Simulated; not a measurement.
# Br4O4Sc4, r2SCAN: a self-consistent calculation at fixed positions

Program: an electronic-structure code (development build), plane waves with its own PAW datasets. The cell is a slab in vacuum. It was generated, and needn't be a real material.

## Input

Lengths are in Å, energies in eV and positions fractional. Keys for the starting density, mixing and convergence are left out.

```yaml
crystal:
  lattice:
    - [9.504167, 0.0, 0.0]
    - [1.606884, -5.118795, 0.0]
    - [0.0, 0.0, 21.41640413]
  atoms:
    - { symbol: Br, position: [0.207127, 0.44065, 0.44209499] }
    - { symbol: Br, position: [0.275573, 0.835357, 0.56218509] }
    - { symbol: Br, position: [0.891409, 0.076055, 0.4807694] }
    - { symbol: Br, position: [0.960789, 0.465445, 0.60310798] }
    - { symbol: O, position: [0.47841, 0.839908, 0.40440022] }
    - { symbol: O, position: [0.554348, 0.209556, 0.52531313] }
    - { symbol: O, position: [0.54201, 0.299977, 0.39689203] }
    - { symbol: O, position: [0.62408, 0.695781, 0.51567164] }
    - { symbol: Sc, position: [0.440387, 0.558275, 0.47556849] }
    - { symbol: Sc, position: [0.524675, 0.934945, 0.59353449] }
    - { symbol: Sc, position: [0.649025, 0.975716, 0.44882081] }
    - { symbol: Sc, position: [0.727167, 0.351947, 0.56955298] }
kpoints:
  mp_grid: { grid: [2, 4, 1], shift: [0.0, 0.5, 0.0] }
magnetization:
  spin_polarized: false
scf:
  occupations: { method: fermi_dirac, width: 0.0583 }
  lower_state_search: "off"
hamiltonian:
  pseudopotentials: { kind: paw }
  xc: r2scan
efield:
  axis: 3
  dipole_correction: true
basis:
  ecutwfc: 500
```

## Result

- Free energy: -22020.1417 eV per cell, -1835.0118 eV per atom (its zero depends on the PAW datasets)
- Energy extrapolated to zero smearing: -22020.0892 eV per cell
- Valence electrons: 96
- k-points at the start of the run: 4
- Spin: not polarised

Electrons near each atom are the smooth valence density's integral over a sphere (radii in Å: Br 1.40, O 0.95, Sc 1.40). The spheres may overlap, only waves up to 11 Å⁻¹ are summed, and the values aren't ionic charges.

| Atom | Electrons |
|---|---|
| Br 1 | 6.05 |
| Br 2 | 6.11 |
| Br 3 | 6.13 |
| Br 4 | 6.06 |
| O 5 | 5.42 |
| O 6 | 5.73 |
| O 7 | 5.46 |
| O 8 | 5.70 |
| Sc 9 | 9.62 |
| Sc 10 | 9.43 |
| Sc 11 | 9.76 |
| Sc 12 | 9.50 |

Long-wave Fourier components of the smooth valence density, as the integral over the cell of the density times exp(-iG·r), in electrons:

| h k l | d, Å | Re | Im |
|---|---|---|---|
| 0 0 1 | 21.416 | -86.4 | 3.32 |
| 0 0 2 | 10.708 | 61.4 | -4.69 |
| 1 0 0 | 9.068 | -35.9 | 15.6 |
| 1 0 1 | 8.350 | 28.9 | -9.11 |
| 1 0 -1 | 8.350 | 36.2 | -19.4 |
| 0 0 3 | 7.139 | -30.5 | 3.52 |
| 1 0 2 | 6.920 | -17.5 | 3.13 |
| 1 0 -2 | 6.920 | -29.6 | 18.5 |
| 1 0 3 | 5.609 | 5.40 | -0.07 |
| 1 0 -3 | 5.609 | 18.7 | -13.0 |
| 0 0 4 | 5.354 | 3.75 | -0.73 |
| 1 1 0 | 5.169 | 2.04 | -0.51 |
| 0 1 0 | 5.119 | 0.90 | -0.91 |
| 1 1 1 | 5.025 | 5.23 | -2.53 |

This state isn't known to be the ground state.
